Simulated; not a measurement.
# Te4Au2Cl2, PBE: a self-consistent calculation at fixed positions

Program: an electronic-structure code (development build), plane waves with its own PAW datasets. The cell is disordered. It was generated, and needn't be a real material.

## Input

Lengths are in Å, energies in eV and positions fractional. Keys for the starting density, mixing and convergence are left out.

```yaml
crystal:
  lattice:
    - [5.700186, -0.203539, 1.354491]
    - [-0.149059, 5.850955, 0.551576]
    - [-0.124058, -0.312593, 6.454627]
  atoms:
    - { symbol: Te, position: [0.908157, 0.165394, 0.492489] }
    - { symbol: Te, position: [0.711791, 0.002709, 0.967519] }
    - { symbol: Te, position: [0.838143, 0.658777, 0.309018] }
    - { symbol: Te, position: [0.438172, 0.361507, 0.74454] }
    - { symbol: Au, position: [0.4098, 0.970697, 0.432211] }
    - { symbol: Au, position: [0.342308, 0.481401, 0.263072] }
    - { symbol: Cl, position: [0.168952, 0.04883, 0.079214] }
    - { symbol: Cl, position: [0.927095, 0.622948, 0.73528] }
kpoints:
  mp_grid: { grid: [3, 3, 3], shift: [0.5, 0.5, 0.5] }
magnetization:
  spin_polarized: false
scf:
  occupations: { method: fermi_dirac }
  lower_state_search: "off"
hamiltonian:
  pseudopotentials: { kind: paw }
  xc: pbe
basis:
  ecutwfc: 420
```

## Result

- Free energy: -56374.6261 eV per cell, -7046.8283 eV per atom (its zero depends on the PAW datasets)
- Energy extrapolated to zero smearing: -56374.5269 eV per cell
- Valence electrons: 116
- k-points at the start of the run: 14
- Spin: not polarised

Electrons near each atom are the smooth valence density's integral over a sphere (radii in Å: Te 1.40, Au 1.40, Cl 1.28). The spheres may overlap, only waves up to 11 Å⁻¹ are summed, and the values aren't ionic charges.

| Atom | Electrons |
|---|---|
| Te 1 | 13.87 |
| Te 2 | 13.86 |
| Te 3 | 13.86 |
| Te 4 | 13.83 |
| Au 5 | 17.62 |
| Au 6 | 17.62 |
| Cl 7 | 6.14 |
| Cl 8 | 6.14 |

Long-wave Fourier components of the smooth valence density, as its integral over the cell times exp(-iG·r), in electrons:

| h k l | d, Å | Re | Im |
|---|---|---|---|
| 0 0 1 | 6.304 | -17.8 | -17.5 |
| 0 1 0 | 5.866 | 5.47 | -7.39 |
| 1 0 0 | 5.720 | -12.2 | 1.60 |
| 1 0 1 | 4.781 | -9.34 | 4.42 |
| 0 1 1 | 4.418 | 14.0 | 6.11 |
| 1 -1 0 | 4.198 | 9.58 | 4.80 |
| 0 1 -1 | 4.180 | -12.4 | -0.55 |
| 1 1 0 | 3.999 | -7.82 | 16.6 |
| 1 0 -1 | 3.844 | 6.78 | 6.55 |
| 1 1 1 | 3.708 | -6.48 | 24.4 |
| 1 -1 1 | 3.703 | 14.9 | 2.91 |
| 1 -1 -1 | 3.317 | 3.77 | 6.04 |
| 0 0 2 | 3.152 | -3.93 | 18.1 |
| 1 1 -1 | 3.121 | 8.21 | 11.0 |

This state isn't known to be the ground state.
